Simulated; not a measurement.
# K2Se2Na2, PBE: a self-consistent calculation at fixed positions

Program: an electronic-structure code (development build), plane waves with its own PAW datasets. The cell is a known structure type with other elements put in, then strained and with its atoms displaced. It was generated, and needn't be a real material.

## Input

Lengths are in Å, energies in eV and positions fractional. Keys for the starting density, mixing and convergence are left out.

```yaml
crystal:
  lattice:
    - [4.821131, -0.004335, -0.018509]
    - [-0.004335, 4.80155, -0.002763]
    - [-0.029996, -0.004478, 7.800554]
  atoms:
    - { symbol: K, position: [0.248257, 0.243343, 0.655991] }
    - { symbol: K, position: [0.756422, 0.740878, 0.343341] }
    - { symbol: Se, position: [0.246738, 0.246027, 0.206858] }
    - { symbol: Se, position: [0.755579, 0.744894, 0.797567] }
    - { symbol: Na, position: [0.764162, 0.258903, 0.010035] }
    - { symbol: Na, position: [0.24065, 0.768384, 0.990999] }
kpoints:
  mp_grid: { grid: [4, 4, 3], shift: [0.0, 0.0, 0.0] }
magnetization:
  spin_polarized: false
scf:
  occupations: { method: fermi_dirac }
  lower_state_search: "off"
hamiltonian:
  pseudopotentials: { kind: paw }
  xc: pbe
basis:
  ecutwfc: 420
```

## Result

- Free energy: -16993.0794 eV per cell, -2832.1799 eV per atom (its zero depends on the PAW datasets)
- Energy extrapolated to zero smearing: -16993.0794 eV per cell
- Valence electrons: 68
- k-points at the start of the run: 26
- Spin: not polarised

Electrons near each atom are the smooth valence density's integral over a sphere (radii in Å: K 1.40, Se 1.40, Na 1.40). The spheres may overlap, only waves up to 11 Å⁻¹ are summed, and the values aren't ionic charges.

| Atom | Electrons |
|---|---|
| K 1 | 7.82 |
| K 2 | 7.82 |
| Se 3 | 15.00 |
| Se 4 | 15.01 |
| Na 5 | 8.34 |
| Na 6 | 8.35 |

Long-wave Fourier components of the smooth valence density, as the integral over the cell of the density times exp(-iG·r), in electrons:

| h k l | d, Å | Re | Im |
|---|---|---|---|
| 0 0 1 | 7.800 | 16.5 | -0.20 |
| 1 0 0 | 4.821 | 2.26 | -0.03 |
| 0 1 0 | 4.801 | 0.25 | -0.05 |
| 1 0 -1 | 4.115 | 14.8 | 0.34 |
| 0 1 -1 | 4.091 | 15.9 | 0.46 |
| 1 0 1 | 4.087 | -12.5 | 0.36 |
| 0 1 1 | 4.087 | -15.0 | 0.21 |
| 0 0 2 | 3.900 | -11.7 | 0.48 |
| 1 -1 0 | 3.405 | 20.9 | -2.54 |
| 1 1 0 | 3.399 | -20.9 | -2.29 |
| 1 -1 -1 | 3.126 | -13.4 | -0.75 |
| 1 1 -1 | 3.123 | 13.4 | -1.34 |
| 1 -1 1 | 3.115 | -12.5 | -0.86 |
| 1 1 1 | 3.109 | 12.5 | -1.23 |

This state isn't known to be the ground state.
